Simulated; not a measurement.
# Ge2Cu4Se8Cd2, PBE: a self-consistent calculation at fixed positions

Program: an electronic-structure code (development build), plane waves with its own PAW datasets. The cell is a slab in vacuum. It was generated, and needn't be a real material.

## Input

Lengths are in Å, energies in eV and positions fractional. Keys for the starting density, mixing and convergence are left out.

```yaml
crystal:
  lattice:
    - [5.830915, 0.0, 0.0]
    - [-0.035742, -5.812428, 0.0]
    - [0.0, 0.0, 22.160107]
  atoms:
    - { symbol: Ge, position: [0.918421, 0.924039, 0.215304] }
    - { symbol: Ge, position: [0.420712, 0.445347, 0.471563] }
    - { symbol: Cu, position: [0.94234, 0.426746, 0.094212] }
    - { symbol: Cu, position: [0.442101, 0.940502, 0.345411] }
    - { symbol: Cu, position: [0.426976, 0.925055, 0.090154] }
    - { symbol: Cu, position: [0.923397, 0.436635, 0.345788] }
    - { symbol: Se, position: [0.687925, 0.706452, 0.153212] }
    - { symbol: Se, position: [0.200945, 0.212999, 0.40312] }
    - { symbol: Se, position: [0.203528, 0.661437, 0.033751] }
    - { symbol: Se, position: [0.705285, 0.169252, 0.284346] }
    - { symbol: Se, position: [0.148455, 0.169054, 0.151664] }
    - { symbol: Se, position: [0.655473, 0.676951, 0.403088] }
    - { symbol: Se, position: [0.668642, 0.210539, 0.036611] }
    - { symbol: Se, position: [0.164837, 0.705686, 0.283215] }
    - { symbol: Cd, position: [0.433897, 0.436458, 0.216378] }
    - { symbol: Cd, position: [0.918321, 0.947499, 0.473244] }
kpoints:
  mp_grid: { grid: [3, 3, 1], shift: [0.5, 0.5, 0.0] }
magnetization:
  spin_polarized: false
scf:
  occupations: { method: fermi_dirac }
  lower_state_search: "off"
hamiltonian:
  pseudopotentials: { kind: paw }
  xc: pbe
basis:
  ecutwfc: 420
```

## Result

- Free energy: -95352.8194 eV per cell, -5959.5512 eV per atom (its zero depends on the PAW datasets)
- Energy extrapolated to zero smearing: -95352.6385 eV per cell
- Valence electrons: 272
- k-points at the start of the run: 5
- Spin: not polarised

Electrons near each atom are the smooth valence density's integral over a sphere (radii in Å: Ge 1.40, Cu 1.40, Se 1.40, Cd 1.40). The spheres may overlap, only waves up to 11 Å⁻¹ are summed, and the values aren't ionic charges.

| Atom | Electrons |
|---|---|
| Ge 1 | 13.06 |
| Ge 2 | 12.69 |
| Cu 3 | 18.53 |
| Cu 4 | 18.51 |
| Cu 5 | 18.46 |
| Cu 6 | 18.49 |
| Se 7 | 15.14 |
| Se 8 | 15.08 |
| Se 9 | 14.78 |
| Se 10 | 15.09 |
| Se 11 | 15.11 |
| Se 12 | 15.09 |
| Se 13 | 14.78 |
| Se 14 | 15.06 |
| Cd 15 | 18.72 |
| Cd 16 | 18.59 |

Long-wave Fourier components of the smooth valence density, as its integral over the cell times exp(-iG·r), in electrons:

| h k l | d, Å | Re | Im |
|---|---|---|---|
| 0 0 1 | 22.160 | 0.83 | -173 |
| 0 0 2 | 11.080 | 2.56 | -2.33 |
| 0 0 3 | 7.387 | 3.21 | -65.2 |
| 1 0 0 | 5.831 | -1.24 | 2.15 |
| 0 1 0 | 5.812 | -1.19 | -0.19 |
| 1 0 1 | 5.639 | -1.38 | -2.90 |
| 1 0 -1 | 5.639 | -5.32 | -6.38 |
| 0 1 1 | 5.622 | -6.48 | 0.26 |
| 0 1 -1 | 5.622 | -5.99 | -3.32 |
| 0 0 4 | 5.540 | -13.6 | -14.3 |
| 1 0 2 | 5.160 | -0.41 | -3.75 |
| 1 0 -2 | 5.160 | 3.29 | 0.08 |
| 0 1 2 | 5.147 | 1.98 | 0.67 |
| 0 1 -2 | 5.147 | 1.72 | -1.51 |

This state isn't known to be the ground state.
